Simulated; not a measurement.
# Nb2B2O8, r2SCAN: a self-consistent calculation at fixed positions

Program: an electronic-structure code (development build), plane waves with its own PAW datasets. The cell is disordered. It was generated, and needn't be a real material.

## Input

Lengths are in Å, energies in eV and positions fractional. Keys for the starting density, mixing and convergence are left out.

```yaml
crystal:
  lattice:
    - [4.374536, -0.108107, 0.375533]
    - [0.341812, 5.339597, -0.013589]
    - [0.846002, 0.060226, 4.744499]
  atoms:
    - { symbol: Nb, position: [0.462085, 0.204636, 0.095451] }
    - { symbol: Nb, position: [0.912378, 0.877488, 0.347242] }
    - { symbol: B, position: [0.710727, 0.453227, 0.396449] }
    - { symbol: B, position: [0.030903, 0.277591, 0.552286] }
    - { symbol: O, position: [0.88977, 0.497988, 0.994122] }
    - { symbol: O, position: [0.998135, 0.078707, 0.877355] }
    - { symbol: O, position: [0.400998, 0.880455, 0.780636] }
    - { symbol: O, position: [0.026074, 0.763538, 0.794983] }
    - { symbol: O, position: [0.258076, 0.444706, 0.75732] }
    - { symbol: O, position: [0.426963, 0.697553, 0.324119] }
    - { symbol: O, position: [0.691467, 0.601984, 0.743683] }
    - { symbol: O, position: [0.528886, 0.177785, 0.593279] }
kpoints:
  mp_grid: { grid: [4, 4, 4], shift: [0.5, 0.5, 0.5] }
magnetization:
  spin_polarized: false
scf:
  occupations: { method: fermi_dirac }
  lower_state_search: "off"
hamiltonian:
  pseudopotentials: { kind: paw }
  xc: r2scan
basis:
  ecutwfc: 500
```

## Result

- Free energy: -13958.5458 eV per cell, -1163.2121 eV per atom (its zero depends on the PAW datasets)
- Energy extrapolated to zero smearing: -13958.4249 eV per cell
- Valence electrons: 80
- k-points at the start of the run: 32
- Spin: not polarised

Electrons near each atom are the smooth valence density's integral over a sphere (radii in Å: Nb 1.40, B 1.15, O 0.95). The spheres may overlap, only waves up to 11 Å⁻¹ are summed, and the values aren't ionic charges.

| Atom | Electrons |
|---|---|
| Nb 1 | 11.01 |
| Nb 2 | 11.00 |
| B 3 | 2.79 |
| B 4 | 2.58 |
| O 5 | 5.56 |
| O 6 | 5.59 |
| O 7 | 5.46 |
| O 8 | 5.49 |
| O 9 | 5.53 |
| O 10 | 5.54 |
| O 11 | 5.53 |
| O 12 | 5.61 |

Long-wave Fourier components of the smooth valence density, as the integral over the cell of the density times exp(-iG·r), in electrons:

| h k l | d, Å | Re | Im |
|---|---|---|---|
| 0 1 0 | 5.346 | 2.64 | 2.58 |
| 0 0 1 | 4.655 | 3.45 | 8.72 |
| 1 0 0 | 4.240 | -1.64 | 1.77 |
| 1 0 1 | 3.637 | 6.72 | 0.26 |
| 0 1 1 | 3.531 | -2.54 | -10.0 |
| 0 1 -1 | 3.491 | -1.45 | -1.72 |
| 1 1 0 | 3.379 | -1.30 | 6.73 |
| 1 -1 0 | 3.268 | 4.51 | -10.5 |
| 1 1 1 | 3.062 | 0.22 | -5.79 |
| 1 -1 1 | 2.954 | -2.75 | -8.36 |
| 1 0 -1 | 2.796 | -0.76 | -4.05 |
| 0 2 0 | 2.673 | -3.86 | -2.20 |
| 1 1 -1 | 2.494 | -7.12 | -0.19 |
| 1 -1 -1 | 2.462 | -3.11 | -2.73 |

This state isn't known to be the ground state.
